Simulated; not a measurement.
# As2Zn2P4, PBE: a self-consistent calculation at fixed positions

Program: an electronic-structure code (development build), plane waves with its own PAW datasets. The cell is a known structure type with other elements put in, at an estimated volume. It was generated, and needn't be a real material.

## Input

Lengths are in Å, energies in eV and positions fractional. Keys for the starting density, mixing and convergence are left out.

```yaml
crystal:
  lattice:
    - [0.0, 5.518746, 0.0]
    - [5.518746, 0.0, 0.0]
    - [2.759373, 2.759373, -5.437885]
  atoms:
    - { symbol: As, position: [0.5, 0.5, 0.0] }
    - { symbol: As, position: [0.25, 0.75, 0.5] }
    - { symbol: Zn, position: [0.0, 0.0, 0.0] }
    - { symbol: Zn, position: [0.75, 0.25, 0.5] }
    - { symbol: P, position: [0.375, 0.389, 0.75] }
    - { symbol: P, position: [0.611, 0.125, 0.25] }
    - { symbol: P, position: [0.875, 0.861, 0.75] }
    - { symbol: P, position: [0.139, 0.625, 0.25] }
kpoints:
  mp_grid: { grid: [4, 4, 4], shift: [0.0, 0.0, 0.0] }
magnetization:
  spin_polarized: false
scf:
  occupations: { method: tetrahedron }
  lower_state_search: "off"
hamiltonian:
  pseudopotentials: { kind: paw }
  xc: pbe
basis:
  ecutwfc: 420
```

## Result

- Free energy: -19372.0652 eV per cell, -2421.5082 eV per atom (its zero depends on the PAW datasets)
- Valence electrons: 74
- k-points at the start of the run: 13
- Spin: not polarised

Electrons near each atom are the smooth valence density's integral over a sphere (radii in Å: As 1.40, Zn 1.40, P 1.39). The spheres may overlap, only waves up to 11 Å⁻¹ are summed, and the values aren't ionic charges.

| Atom | Electrons |
|---|---|
| As 1 | 14.29 |
| As 2 | 14.29 |
| Zn 3 | 11.38 |
| Zn 4 | 11.38 |
| P 5 | 4.63 |
| P 6 | 4.63 |
| P 7 | 4.63 |
| P 8 | 4.63 |

Long-wave Fourier components of the smooth valence density, as its integral over the cell times exp(-iG·r), in electrons:

| h k l | d, Å | Re | Im |
|---|---|---|---|
| 0 1 0 | 4.921 | -2.68 | 2.68 |
| 0 1 1 | 4.921 | -2.68 | -2.68 |
| 1 0 0 | 4.921 | -2.68 | -2.68 |
| 1 0 1 | 4.921 | -2.68 | 2.68 |
| 1 1 0 | 3.171 | 38.0 | 7.98 |
| 1 1 2 | 3.171 | 38.0 | -7.98 |
| 1 -1 1 | 3.171 | 38.0 | 7.98 |
| 1 -1 -1 | 3.171 | 38.0 | -7.98 |
| 0 1 2 | 3.030 | -1.29 | 1.29 |
| 0 1 -1 | 3.030 | -1.29 | -1.29 |
| 1 0 2 | 3.030 | -1.29 | -1.29 |
| 1 0 -1 | 3.030 | -1.29 | 1.29 |
| 0 2 1 | 2.759 | 29.2 | 0.00 |
| 2 0 1 | 2.759 | 29.2 | 0.00 |

This state isn't known to be the ground state.
